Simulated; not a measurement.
# Ce4Pd4Pb2, a composed functional: a self-consistent calculation at fixed positions

Program: an electronic-structure code (development build), plane waves with its own PAW datasets. The cell is strained, with displaced atoms. It was generated, and needn't be a real material.

## Input

Lengths are in Å, energies in eV and positions fractional. Keys for the starting density, mixing and convergence are left out.

```yaml
crystal:
  lattice:
    - [7.961707, -0.003478, 0.014405]
    - [-0.003478, 7.953388, 0.002702]
    - [0.007041, 0.00132, 3.90251]
  atoms:
    - { symbol: Ce, position: [0.190734, 0.653035, 0.480279] }
    - { symbol: Ce, position: [0.310679, 0.153144, 0.50164] }
    - { symbol: Ce, position: [0.830094, 0.321943, 0.440505] }
    - { symbol: Ce, position: [0.654188, 0.838201, 0.509919] }
    - { symbol: Pd, position: [0.396385, 0.881618, 0.96465] }
    - { symbol: Pd, position: [0.107921, 0.38823, 0.019263] }
    - { symbol: Pd, position: [0.612256, 0.150946, 0.027493] }
    - { symbol: Pd, position: [0.885643, 0.623621, 0.030456] }
    - { symbol: Pb, position: [0.011488, 0.063649, 0.001378] }
    - { symbol: Pb, position: [0.488309, 0.497785, 0.970873] }
kpoints:
  mp_grid: { grid: [3, 3, 5], shift: [0.5, 0.0, 0.0] }
magnetization:
  spin_polarized: false
scf:
  occupations: { method: fermi_dirac, width: 0.0272 }
  lower_state_search: standard
hamiltonian:
  pseudopotentials: { kind: paw }
  xc: { exchange: r2scan, correlation: pbesol }
basis:
  ecutwfc: 500
```

## Result

- Free energy: -78252.1981 eV per cell, -7825.2198 eV per atom (its zero depends on the PAW datasets)
- Energy extrapolated to zero smearing: -78252.1739 eV per cell
- Valence electrons: 148
- k-points at the start of the run: 23
- Spin: not polarised

Electrons near each atom are the smooth valence density's integral over a sphere (radii in Å: Ce 1.40, Pd 1.40, Pb 1.40). The spheres may overlap, only waves up to 11 Å⁻¹ are summed, and the values aren't ionic charges.

| Atom | Electrons |
|---|---|
| Ce 1 | 9.31 |
| Ce 2 | 9.34 |
| Ce 3 | 9.40 |
| Ce 4 | 9.30 |
| Pd 5 | 17.46 |
| Pd 6 | 17.54 |
| Pd 7 | 17.41 |
| Pd 8 | 17.35 |
| Pb 9 | 12.21 |
| Pb 10 | 12.11 |

Long-wave Fourier components of the smooth valence density, as its integral over the cell times exp(-iG·r), in electrons:

| h k l | d, Å | Re | Im |
|---|---|---|---|
| 1 0 0 | 7.962 | -1.36 | -2.23 |
| 0 1 0 | 7.953 | -2.75 | -6.98 |
| 1 -1 0 | 5.629 | -22.0 | 5.02 |
| 1 1 0 | 5.624 | -18.8 | -5.80 |
| 2 0 0 | 3.981 | 14.3 | -0.55 |
| 0 2 0 | 3.977 | 3.98 | -7.51 |
| 0 0 1 | 3.902 | 47.9 | -4.78 |
| 2 -1 0 | 3.561 | 21.6 | 1.78 |
| 1 -2 0 | 3.559 | -12.6 | 0.68 |
| 2 1 0 | 3.559 | -21.5 | -3.11 |
| 1 2 0 | 3.556 | 15.2 | -15.4 |
| 1 0 1 | 3.509 | 5.68 | -5.90 |
| 0 1 1 | 3.504 | -8.06 | -0.99 |
| 0 1 -1 | 3.502 | 1.24 | -8.35 |

This state isn't known to be the ground state.
